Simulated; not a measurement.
# LuS2, PBE: a self-consistent calculation at fixed positions

Program: an electronic-structure code (development build), plane waves with its own PAW datasets. The system is an isolated atom, molecule or cluster in a periodic box.

## Input

Lengths are in Å, energies in eV and positions fractional. Keys for the starting density, mixing and convergence are left out.

```yaml
crystal:
  lattice:
    - [9.263521, 0.0, 0.0]
    - [0.0, 9.39059, 0.0]
    - [0.0, 0.0, 10.166713]
  atoms:
    - { symbol: Lu, position: [0.38950437, 0.569426103, 0.399951977] }
    - { symbol: S, position: [0.61049563, 0.384233772, 0.354901532] }
    - { symbol: S, position: [0.485248958, 0.615766228, 0.645098468] }
kpoints:
  mp_grid: { grid: [1, 1, 1], shift: [0.0, 0.0, 0.0] }
magnetization:
  spin_polarized: false
scf:
  occupations: { method: fermi_dirac }
  lower_state_search: "off"
hamiltonian:
  pseudopotentials: { kind: paw }
  xc: pbe
total_charge: 1
basis:
  ecutwfc: 420
```

## Result

- Free energy: -16529.2417 eV per cell, -5509.7472 eV per atom (its zero depends on the PAW datasets)
- Energy extrapolated to zero smearing: -16529.1046 eV per cell
- Valence electrons: 36
- k-points at the start of the run: 1
- Spin: not polarised

Electrons near each atom are the smooth valence density's integral over a sphere (radii in Å: Lu 1.40, S 1.32). The spheres may overlap, only waves up to 11 Å⁻¹ are summed, and the values aren't ionic charges.

| Atom | Electrons |
|---|---|
| Lu 1 | 22.59 |
| S 2 | 4.86 |
| S 3 | 4.87 |

Long-wave Fourier components of the smooth valence density, as its integral over the cell times exp(-iG·r), in electrons:

| h k l | d, Å | Re | Im |
|---|---|---|---|
| 0 0 1 | 10.167 | -25.7 | -13.4 |
| 0 1 0 | 9.391 | -29.2 | 9.61 |
| 1 0 0 | 9.264 | -27.6 | -11.5 |
| 0 1 1 | 6.898 | 21.1 | 4.18 |
| 0 1 -1 | 6.898 | 21.1 | -19.4 |
| 1 0 1 | 6.847 | 14.4 | 18.8 |
| 1 0 -1 | 6.847 | 24.8 | 0.56 |
| 1 1 0 | 6.595 | 30.6 | 2.76 |
| 1 -1 0 | 6.595 | 14.0 | 18.5 |
| 1 1 1 | 5.533 | -16.7 | -15.6 |
| 1 1 -1 | 5.533 | -27.5 | 10.1 |
| 1 -1 1 | 5.533 | -5.22 | -18.5 |
| 1 -1 -1 | 5.533 | -14.8 | -11.3 |
| 0 0 2 | 5.083 | 4.53 | 19.8 |

This state isn't known to be the ground state.
